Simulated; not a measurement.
# Si2Ni4, a composed functional: a self-consistent calculation at fixed positions

Program: an electronic-structure code (development build), plane waves with its own PAW datasets. The cell is a slab in vacuum. It was generated, and needn't be a real material.

## Input

Lengths are in Å, energies in eV and positions fractional. Keys for the starting density, mixing and convergence are left out.

```yaml
crystal:
  lattice:
    - [3.888495, 0.0, 0.0]
    - [0.013434, -5.00803, 0.0]
    - [0.0, 0.0, 19.24783491]
  atoms:
    - { symbol: Si, position: [0.440667, 0.751215, 0.44160811] }
    - { symbol: Si, position: [0.923844, 0.255277, 0.50018175] }
    - { symbol: Ni, position: [0.402757, 0.005364, 0.55839189] }
    - { symbol: Ni, position: [0.413485, 0.501392, 0.55551097] }
    - { symbol: Ni, position: [0.416733, 0.248204, 0.44299975] }
    - { symbol: Ni, position: [0.912825, 0.747702, 0.49832973] }
kpoints:
  mp_grid: { grid: [5, 4, 1], shift: [0.0, 0.0, 0.0] }
magnetization:
  spin_polarized: false
scf:
  occupations: { method: fermi_dirac }
  lower_state_search: "off"
hamiltonian:
  pseudopotentials: { kind: paw }
  xc: { exchange: { rpbe: 0.67, slater: 0.33 }, correlation: pbesol }
efield:
  axis: 3
  dipole_correction: true
  amplitude: -0.276
basis:
  ecutwfc: 420
```

## Result

- Free energy: -24514.8756 eV per cell, -4085.8126 eV per atom (its zero depends on the PAW datasets)
- Energy extrapolated to zero smearing: -24514.7831 eV per cell
- Valence electrons: 80
- k-points at the start of the run: 11
- Spin: not polarised

Electrons near each atom are the smooth valence density's integral over a sphere (radii in Å: Si 1.40, Ni 1.38). The spheres may overlap, only waves up to 11 Å⁻¹ are summed, and the values aren't ionic charges.

| Atom | Electrons |
|---|---|
| Si 1 | 3.46 |
| Si 2 | 3.59 |
| Ni 3 | 17.53 |
| Ni 4 | 17.60 |
| Ni 5 | 17.77 |
| Ni 6 | 17.95 |

Long-wave Fourier components of the smooth valence density, as its integral over the cell times exp(-iG·r), in electrons:

| h k l | d, Å | Re | Im |
|---|---|---|---|
| 0 0 1 | 19.248 | -75.5 | 4.71 |
| 0 0 2 | 9.624 | 63.1 | -8.76 |
| 0 0 3 | 6.416 | -45.3 | 11.6 |
| 0 1 0 | 5.008 | -0.13 | -0.34 |
| 0 1 1 | 4.847 | -4.17 | -0.34 |
| 0 1 -1 | 4.847 | 4.65 | -0.73 |
| 0 0 4 | 4.812 | 25.4 | -12.7 |
| 0 1 2 | 4.442 | 7.66 | 2.71 |
| 0 1 -2 | 4.442 | -8.73 | 3.29 |
| 0 1 3 | 3.948 | -9.88 | -6.48 |
| 0 1 -3 | 3.948 | 11.7 | -6.93 |
| 1 0 0 | 3.889 | -25.4 | -15.9 |
| 0 0 5 | 3.850 | -6.82 | 12.1 |
| 1 0 1 | 3.812 | 25.7 | 10.5 |

This state isn't known to be the ground state.
